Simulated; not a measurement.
# Zr4I8, a composed functional: a self-consistent calculation at fixed positions

Program: an electronic-structure code (development build), plane waves with its own PAW datasets. The cell is a slab in vacuum. It was generated, and needn't be a real material.

## Input

Lengths are in Å, energies in eV and positions fractional. Keys for the starting density, mixing and convergence are left out.

```yaml
crystal:
  lattice:
    - [4.401803, 0.0, 0.0]
    - [2.129111, -3.721061, 0.0]
    - [0.0, 0.0, 41.96134068]
  atoms:
    - { symbol: Zr, position: [0.004989, 0.998325, 0.20256741] }
    - { symbol: Zr, position: [0.948683, 0.951664, 0.3587732] }
    - { symbol: Zr, position: [0.970625, 0.886828, 0.51797909] }
    - { symbol: Zr, position: [0.921011, 0.837995, 0.67726677] }
    - { symbol: I, position: [0.333632, 0.287148, 0.24229131] }
    - { symbol: I, position: [0.297794, 0.264394, 0.40066918] }
    - { symbol: I, position: [0.279201, 0.191432, 0.55888515] }
    - { symbol: I, position: [0.258504, 0.126282, 0.71840387] }
    - { symbol: I, position: [0.618534, 0.614695, 0.32220118] }
    - { symbol: I, position: [0.644493, 0.556504, 0.48071564] }
    - { symbol: I, position: [0.594158, 0.515674, 0.63630927] }
    - { symbol: I, position: [0.564616, 0.486336, 0.79743259] }
kpoints:
  mp_grid: { grid: [5, 5, 1], shift: [0.5, 0.5, 0.0] }
magnetization:
  spin_polarized: false
scf:
  occupations: { method: fermi_dirac }
  lower_state_search: "off"
hamiltonian:
  pseudopotentials: { kind: paw }
  xc: { exchange: r2scan, correlation: pbesol }
efield:
  axis: 3
  dipole_correction: true
basis:
  ecutwfc: 500
```

## Result

- Free energy: -77114.4189 eV per cell, -6426.2016 eV per atom (its zero depends on the PAW datasets)
- Energy extrapolated to zero smearing: -77114.1657 eV per cell
- Valence electrons: 184
- k-points at the start of the run: 13
- Spin: not polarised

Electrons near each atom are the smooth valence density's integral over a sphere (radii in Å: Zr 1.40, I 1.40). The spheres may overlap, only waves up to 11 Å⁻¹ are summed, and the values aren't ionic charges.

| Atom | Electrons |
|---|---|
| Zr 1 | 9.70 |
| Zr 2 | 9.88 |
| Zr 3 | 9.89 |
| Zr 4 | 9.80 |
| I 5 | 15.13 |
| I 6 | 15.13 |
| I 7 | 15.15 |
| I 8 | 15.08 |
| I 9 | 15.18 |
| I 10 | 15.18 |
| I 11 | 15.14 |
| I 12 | 14.91 |

Long-wave Fourier components of the smooth valence density, as the integral over the cell of the density times exp(-iG·r), in electrons:

| h k l | d, Å | Re | Im |
|---|---|---|---|
| 0 0 1 | 41.961 | -83.5 | -0.98 |
| 0 0 2 | 20.981 | -32.6 | -0.41 |
| 0 0 3 | 13.987 | 7.69 | 1.29 |
| 0 0 4 | 10.490 | 17.7 | 1.32 |
| 0 0 5 | 8.392 | 4.53 | 4.38 |
| 0 0 6 | 6.994 | 18.2 | -22.8 |
| 0 0 7 | 5.995 | -35.5 | 22.5 |
| 0 0 8 | 5.245 | -2.65 | 5.42 |
| 0 0 9 | 4.662 | 11.5 | -10.2 |
| 0 0 10 | 4.196 | 12.4 | -15.9 |
| 1 0 0 | 3.821 | -21.8 | -9.58 |
| 0 0 11 | 3.815 | -1.47 | 4.31 |
| 1 0 1 | 3.805 | 3.00 | -6.40 |
| 1 0 -1 | 3.805 | 10.7 | 10.1 |

This state isn't known to be the ground state.
